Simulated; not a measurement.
# Mo6Au2Ag2Ga2Se4, revPBE: a self-consistent calculation at fixed positions

Program: an electronic-structure code (development build), plane waves with its own PAW datasets. The cell is a stack of two films. It was generated, and needn't be a real material.

## Input

Lengths are in Å, energies in eV and positions fractional. Keys for the starting density, mixing and convergence are left out.

```yaml
crystal:
  lattice:
    - [5.54536, -0.009041, -0.000237]
    - [-0.010778, 6.770582, -0.023865]
    - [-0.000394, -0.033256, 9.329578]
  atoms:
    - { symbol: Mo, position: [0.523636, 0.915007, 0.043052] }
    - { symbol: Mo, position: [0.026135, 0.961127, 0.256328] }
    - { symbol: Mo, position: [0.521037, 0.212012, 0.257333] }
    - { symbol: Mo, position: [0.018351, 0.174718, 0.063786] }
    - { symbol: Mo, position: [0.255358, 0.636989, 0.133423] }
    - { symbol: Mo, position: [0.828099, 0.520394, 0.147484] }
    - { symbol: Au, position: [0.031128, 0.317489, 0.355599] }
    - { symbol: Au, position: [0.532592, 0.817344, 0.374492] }
    - { symbol: Ag, position: [0.92064, 0.862147, 0.923898] }
    - { symbol: Ag, position: [0.392074, 0.830508, 0.621333] }
    - { symbol: Ga, position: [0.342928, 0.338342, 0.900595] }
    - { symbol: Ga, position: [0.853062, 0.340208, 0.655559] }
    - { symbol: Se, position: [0.160618, 0.100352, 0.788223] }
    - { symbol: Se, position: [0.128679, 0.578488, 0.500745] }
    - { symbol: Se, position: [0.571018, 0.518739, 0.749206] }
    - { symbol: Se, position: [0.656658, 0.07051, 0.531868] }
kpoints:
  mp_grid: { grid: [3, 3, 2], shift: [0.0, 0.0, 0.5] }
magnetization:
  spin_polarized: false
scf:
  occupations: { method: fermi_dirac }
  lower_state_search: "off"
hamiltonian:
  pseudopotentials: { kind: paw }
  xc: revpbe
basis:
  ecutwfc: 420
```

## Result

- Free energy: -100732.0502 eV per cell, -6295.7531 eV per atom (its zero depends on the PAW datasets)
- Energy extrapolated to zero smearing: -100731.8277 eV per cell
- Valence electrons: 250
- k-points at the start of the run: 9
- Spin: not polarised

Electrons near each atom are the smooth valence density's integral over a sphere (radii in Å: Mo 1.40, Au 1.40, Ag 1.40, Ga 1.40, Se 1.40). The spheres may overlap, only waves up to 11 Å⁻¹ are summed, and the values aren't ionic charges.

| Atom | Electrons |
|---|---|
| Mo 1 | 12.46 |
| Mo 2 | 12.63 |
| Mo 3 | 12.26 |
| Mo 4 | 12.85 |
| Mo 5 | 12.56 |
| Mo 6 | 12.51 |
| Au 7 | 18.15 |
| Au 8 | 18.01 |
| Ag 9 | 18.28 |
| Ag 10 | 18.39 |
| Ga 11 | 12.41 |
| Ga 12 | 12.25 |
| Se 13 | 15.33 |
| Se 14 | 15.20 |
| Se 15 | 15.30 |
| Se 16 | 15.36 |

Long-wave Fourier components of the smooth valence density, as its integral over the cell times exp(-iG·r), in electrons:

| h k l | d, Å | Re | Im |
|---|---|---|---|
| 0 0 1 | 9.329 | -4.22 | -10.3 |
| 0 1 0 | 6.770 | 15.4 | -0.68 |
| 1 0 0 | 5.545 | 4.06 | -8.40 |
| 0 1 -1 | 5.498 | 5.33 | -0.53 |
| 0 1 1 | 5.461 | 7.35 | -4.44 |
| 1 0 -1 | 4.767 | 12.9 | 9.39 |
| 1 0 1 | 4.767 | 20.0 | -16.9 |
| 0 0 2 | 4.665 | -2.80 | -4.38 |
| 1 -1 0 | 4.297 | -13.2 | 30.2 |
| 1 1 0 | 4.283 | -2.22 | -23.2 |
| 1 -1 1 | 3.909 | 71.5 | -3.25 |
| 1 1 -1 | 3.899 | -1.93 | -5.43 |
| 1 -1 -1 | 3.896 | 40.3 | -48.8 |
| 1 1 1 | 3.886 | 15.9 | 27.8 |

This state isn't known to be the ground state.
